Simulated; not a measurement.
# Bi4Se4Te2, PBE: a self-consistent calculation at fixed positions

Program: an electronic-structure code (development build), plane waves with its own PAW datasets. The cell is strained, with displaced atoms. It was generated, and needn't be a real material.

## Input

Lengths are in Å, energies in eV and positions fractional. Keys for the starting density, mixing and convergence are left out.

```yaml
crystal:
  lattice:
    - [6.052129, 3.547285, 0.086542]
    - [-2.073559, 3.644596, -0.001518]
    - [2.119607, 1.237382, 9.649513]
  atoms:
    - { symbol: Bi, position: [0.107063, 0.494446, 0.1894] }
    - { symbol: Bi, position: [0.576856, 0.972763, 0.19098] }
    - { symbol: Bi, position: [0.386471, 0.986639, 0.814021] }
    - { symbol: Bi, position: [0.902735, 0.474133, 0.790277] }
    - { symbol: Se, position: [0.288889, 0.505639, 0.628178] }
    - { symbol: Se, position: [0.777953, 0.971671, 0.63727] }
    - { symbol: Se, position: [0.208231, 0.010176, 0.363437] }
    - { symbol: Se, position: [0.716734, 0.506436, 0.366939] }
    - { symbol: Te, position: [0.993828, 0.998287, 0.998225] }
    - { symbol: Te, position: [0.491162, 0.481081, 0.005403] }
kpoints:
  mp_grid: { grid: [3, 4, 2], shift: [0.5, 0.5, 0.5] }
magnetization:
  spin_polarized: false
scf:
  occupations: { method: fermi_dirac }
  lower_state_search: "off"
hamiltonian:
  pseudopotentials: { kind: paw }
  xc: pbe
basis:
  ecutwfc: 420
```

## Result

- Free energy: -85423.4801 eV per cell, -8542.3480 eV per atom (its zero depends on the PAW datasets)
- Energy extrapolated to zero smearing: -85423.4778 eV per cell
- Valence electrons: 156
- k-points at the start of the run: 12
- Spin: not polarised

Electrons near each atom are the smooth valence density's integral over a sphere (radii in Å: Bi 1.40, Se 1.40, Te 1.40). The spheres may overlap, only waves up to 11 Å⁻¹ are summed, and the values aren't ionic charges.

| Atom | Electrons |
|---|---|
| Bi 1 | 12.77 |
| Bi 2 | 12.78 |
| Bi 3 | 12.75 |
| Bi 4 | 12.74 |
| Se 5 | 14.85 |
| Se 6 | 14.89 |
| Se 7 | 14.91 |
| Se 8 | 14.83 |
| Te 9 | 14.27 |
| Te 10 | 14.32 |

Long-wave Fourier components of the smooth valence density, as its integral over the cell times exp(-iG·r), in electrons:

| h k l | d, Å | Re | Im |
|---|---|---|---|
| 0 0 1 | 9.618 | 8.16 | -0.25 |
| 1 0 0 | 6.777 | -0.72 | -2.87 |
| 1 0 1 | 6.369 | -3.14 | -0.47 |
| 1 0 -1 | 4.968 | 0.84 | -3.81 |
| 0 0 2 | 4.809 | -14.7 | -2.37 |
| 1 0 2 | 4.511 | -1.00 | 1.21 |
| 0 1 0 | 4.193 | -0.15 | 1.76 |
| 0 1 -1 | 3.845 | 2.45 | -2.78 |
| 0 1 1 | 3.842 | 1.91 | -1.97 |
| 1 1 0 | 3.586 | -0.26 | -2.36 |
| 1 -1 0 | 3.546 | 4.86 | 1.76 |
| 1 1 1 | 3.520 | -9.09 | 2.62 |
| 1 0 -2 | 3.517 | -1.76 | -2.07 |
| 2 0 1 | 3.491 | 6.66 | -0.66 |

This state isn't known to be the ground state.
